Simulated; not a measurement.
# Ge2Ca6H4, r2SCAN: a self-consistent calculation at fixed positions

Program: an electronic-structure code (development build), plane waves with its own PAW datasets. The cell is a known structure type with other elements put in, then strained and with its atoms displaced. It was generated, and needn't be a real material.

## Input

Lengths are in Å, energies in eV and positions fractional. Keys for the starting density, mixing and convergence are left out.

```yaml
crystal:
  lattice:
    - [4.403157, 5.562748, -0.006213]
    - [4.489941, -5.630413, -0.029368]
    - [0.020949, -0.010629, -5.077906]
  atoms:
    - { symbol: Ge, position: [0.692991, 0.310451, 0.750666] }
    - { symbol: Ge, position: [0.304163, 0.692127, 0.24975] }
    - { symbol: Ca, position: [0.1084, 0.88583, 0.750018] }
    - { symbol: Ca, position: [0.882302, 0.110034, 0.2558] }
    - { symbol: Ca, position: [0.589684, 0.810825, 0.747807] }
    - { symbol: Ca, position: [0.416136, 0.190602, 0.257219] }
    - { symbol: Ca, position: [0.809595, 0.59078, 0.250913] }
    - { symbol: Ca, position: [0.185862, 0.405938, 0.753687] }
    - { symbol: H, position: [0.150974, 0.142421, 0.002204] }
    - { symbol: H, position: [0.85185, 0.848249, 0.496704] }
    - { symbol: H, position: [0.845725, 0.845983, 0.002525] }
    - { symbol: H, position: [0.148049, 0.144461, 0.501024] }
kpoints:
  mp_grid: { grid: [3, 3, 4], shift: [0.5, 0.0, 0.0] }
magnetization:
  spin_polarized: false
scf:
  occupations: { method: fermi_dirac, width: 0.0198 }
  lower_state_search: "off"
hamiltonian:
  pseudopotentials: { kind: paw }
  xc: r2scan
basis:
  ecutwfc: 500
```

## Result

- Free energy: -19607.5745 eV per cell, -1633.9645 eV per atom (its zero depends on the PAW datasets)
- Energy extrapolated to zero smearing: -19607.5745 eV per cell
- Valence electrons: 92
- k-points at the start of the run: 19
- Spin: not polarised

Electrons near each atom are the smooth valence density's integral over a sphere (radii in Å: Ge 1.40, Ca 1.40, H 0.66). The spheres may overlap, only waves up to 11 Å⁻¹ are summed, and the values aren't ionic charges.

| Atom | Electrons |
|---|---|
| Ge 1 | 12.81 |
| Ge 2 | 12.79 |
| Ca 3 | 8.46 |
| Ca 4 | 8.44 |
| Ca 5 | 8.41 |
| Ca 6 | 8.40 |
| Ca 7 | 8.41 |
| Ca 8 | 8.39 |
| H 9 | 0.70 |
| H 10 | 0.72 |
| H 11 | 0.71 |
| H 12 | 0.71 |

Long-wave Fourier components of the smooth valence density, as its integral over the cell times exp(-iG·r), in electrons:

| h k l | d, Å | Re | Im |
|---|---|---|---|
| 0 1 0 | 7.015 | -2.06 | 0.15 |
| 1 0 0 | 6.911 | -1.77 | 0.67 |
| 1 -1 0 | 5.596 | -6.72 | -0.41 |
| 0 0 1 | 5.078 | -0.53 | -0.03 |
| 1 1 0 | 4.446 | 13.5 | 0.56 |
| 0 1 1 | 4.131 | 6.64 | 0.08 |
| 1 0 1 | 4.099 | -6.65 | 0.16 |
| 0 1 -1 | 4.096 | -7.56 | 0.41 |
| 1 0 -1 | 4.085 | 6.94 | -0.57 |
| 1 -1 -1 | 3.768 | -1.72 | -0.41 |
| 1 -1 1 | 3.753 | 1.48 | 0.67 |
| 0 2 0 | 3.507 | -18.8 | 0.43 |
| 1 -2 0 | 3.459 | 17.9 | 0.26 |
| 2 0 0 | 3.455 | -18.5 | -0.66 |

This state isn't known to be the ground state.
